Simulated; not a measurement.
# In5OsYb, PBE: a self-consistent calculation at fixed positions

Program: an electronic-structure code (development build), plane waves with its own PAW datasets. The cell is a crystal's, with a point defect. It was generated, and needn't be a real material.

## Input

Lengths are in Å, energies in eV and positions fractional. Keys for the starting density, mixing and convergence are left out.

```yaml
crystal:
  lattice:
    - [4.613389, -0.090297, -0.069375]
    - [-0.090297, 4.480048, 0.025026]
    - [-0.111162, 0.0401, 7.451384]
  atoms:
    - { symbol: In, position: [0.466224, 0.484506, 0.000814] }
    - { symbol: Os, position: [0.003555, 0.074327, 0.552419] }
    - { symbol: In, position: [0.514278, 0.003383, 0.289091] }
    - { symbol: In, position: [0.978054, 0.487994, 0.281916] }
    - { symbol: In, position: [0.554203, 0.027969, 0.708749] }
    - { symbol: In, position: [0.020452, 0.497365, 0.690582] }
    - { symbol: Yb, position: [0.042892, 0.003539, 0.992802] }
kpoints:
  mp_grid: { grid: [4, 4, 3], shift: [0.0, 0.0, 0.0] }
magnetization:
  spin_polarized: false
scf:
  occupations: { method: fermi_dirac }
  lower_state_search: "off"
hamiltonian:
  pseudopotentials: { kind: paw }
  xc: pbe
basis:
  ecutwfc: 420
```

## Result

- Free energy: -53166.2079 eV per cell, -7595.1726 eV per atom (its zero depends on the PAW datasets)
- Energy extrapolated to zero smearing: -53166.1496 eV per cell
- Valence electrons: 105
- k-points at the start of the run: 26
- Spin: not polarised

Electrons near each atom are the smooth valence density's integral over a sphere (radii in Å: In 1.40, Os 1.40, Yb 1.40). The spheres may overlap, only waves up to 11 Å⁻¹ are summed, and the values aren't ionic charges.

| Atom | Electrons |
|---|---|
| In 1 | 11.61 |
| Os 2 | 15.28 |
| In 3 | 11.50 |
| In 4 | 11.56 |
| In 5 | 11.78 |
| In 6 | 12.09 |
| Yb 7 | 22.19 |

Long-wave Fourier components of the smooth valence density, as its integral over the cell times exp(-iG·r), in electrons:

| h k l | d, Å | Re | Im |
|---|---|---|---|
| 0 0 1 | 7.449 | 7.70 | 5.06 |
| 1 0 0 | 4.609 | 22.4 | -3.41 |
| 0 1 0 | 4.477 | 20.8 | -9.86 |
| 1 0 -1 | 3.972 | -3.01 | -12.3 |
| 1 0 1 | 3.869 | -1.95 | -2.86 |
| 0 1 1 | 3.855 | 3.12 | 8.71 |
| 0 1 -1 | 3.820 | -1.85 | -0.26 |
| 0 0 2 | 3.724 | 5.68 | -8.06 |
| 1 -1 0 | 3.277 | 1.48 | 3.58 |
| 1 1 0 | 3.150 | 1.87 | -3.01 |
| 1 -1 -1 | 3.031 | 27.1 | -11.7 |
| 1 -1 1 | 2.968 | 20.1 | -3.75 |
| 1 0 -2 | 2.940 | 15.6 | -2.77 |
| 1 1 -1 | 2.915 | 25.9 | -3.95 |

This state isn't known to be the ground state.
